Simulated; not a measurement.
# MgPt2, a composed functional: a self-consistent calculation at fixed positions

Program: an electronic-structure code (development build), plane waves with its own PAW datasets. The cell is a crystal's, with a point defect. It was generated, and needn't be a real material.

## Input

Lengths are in Å, energies in eV and positions fractional. Keys for the starting density, mixing and convergence are left out.

```yaml
crystal:
  lattice:
    - [3.988385, -0.001992, -0.002216]
    - [-0.001992, 3.990193, -0.000296]
    - [-0.002125, -0.000283, 3.825256]
  atoms:
    - { symbol: Mg, position: [0.989754, 0.977632, 0.03695] }
    - { symbol: Pt, position: [0.020525, 0.526208, 0.520949] }
    - { symbol: Pt, position: [0.451157, 0.026219, 0.46471] }
kpoints:
  mp_grid: { grid: [3, 3, 3], shift: [0, 0, 0] }
magnetization:
  spin_polarized: false
scf:
  occupations: { method: gaussian, width: 0.04 }
hamiltonian:
  pseudopotentials: { kind: paw }
  xc:
    exchange: pbe
    correlation: pbe
    exx: { coeff: 0.25, omega: 0.307 }
basis:
  ecutwfc: 420
```

## Result

The hybrid ran on the mesh above. Its free energy and density were then corrected to a 5×5×5 mesh, by adding the change that a PBE run showed between the two meshes.

- Free energy: -26974.8860 eV per cell, -8991.6287 eV per atom (its zero depends on the PAW datasets)
- Valence electrons: 46
- k-points at the start of the run: 14
- Spin: not polarised

Electrons near each atom are the smooth valence density's integral over a sphere (radii in Å: Mg 1.40, Pt 1.40). The spheres may overlap, only waves up to 11 Å⁻¹ are summed, and the values aren't ionic charges.

| Atom | Electrons |
|---|---|
| Mg 1 | 9.18 |
| Pt 2 | 16.96 |
| Pt 3 | 16.97 |

Long-wave Fourier components of the smooth valence density, as its integral over the cell times exp(-iG·r), in electrons:

| h k l | d, Å | Re | Im |
|---|---|---|---|
| 0 1 0 | 3.990 | 7.82 | 1.16 |
| 1 0 0 | 3.988 | 8.39 | -5.31 |
| 0 0 1 | 3.825 | -18.1 | -3.02 |
| 1 -1 0 | 2.822 | -12.5 | -5.64 |
| 1 1 0 | 2.819 | -13.2 | 2.90 |
| 1 0 -1 | 2.762 | 6.42 | 2.85 |
| 0 1 -1 | 2.761 | 7.01 | 5.94 |
| 0 1 1 | 2.761 | 6.30 | -4.16 |
| 1 0 1 | 2.759 | 5.60 | 6.45 |
| 1 -1 -1 | 2.272 | 21.4 | 4.19 |
| 1 1 -1 | 2.271 | 21.1 | 0.73 |
| 1 -1 1 | 2.270 | 19.7 | 2.37 |
| 1 1 1 | 2.269 | 20.6 | -0.60 |
| 0 2 0 | 1.995 | 17.8 | -2.57 |

This state isn't known to be the ground state.
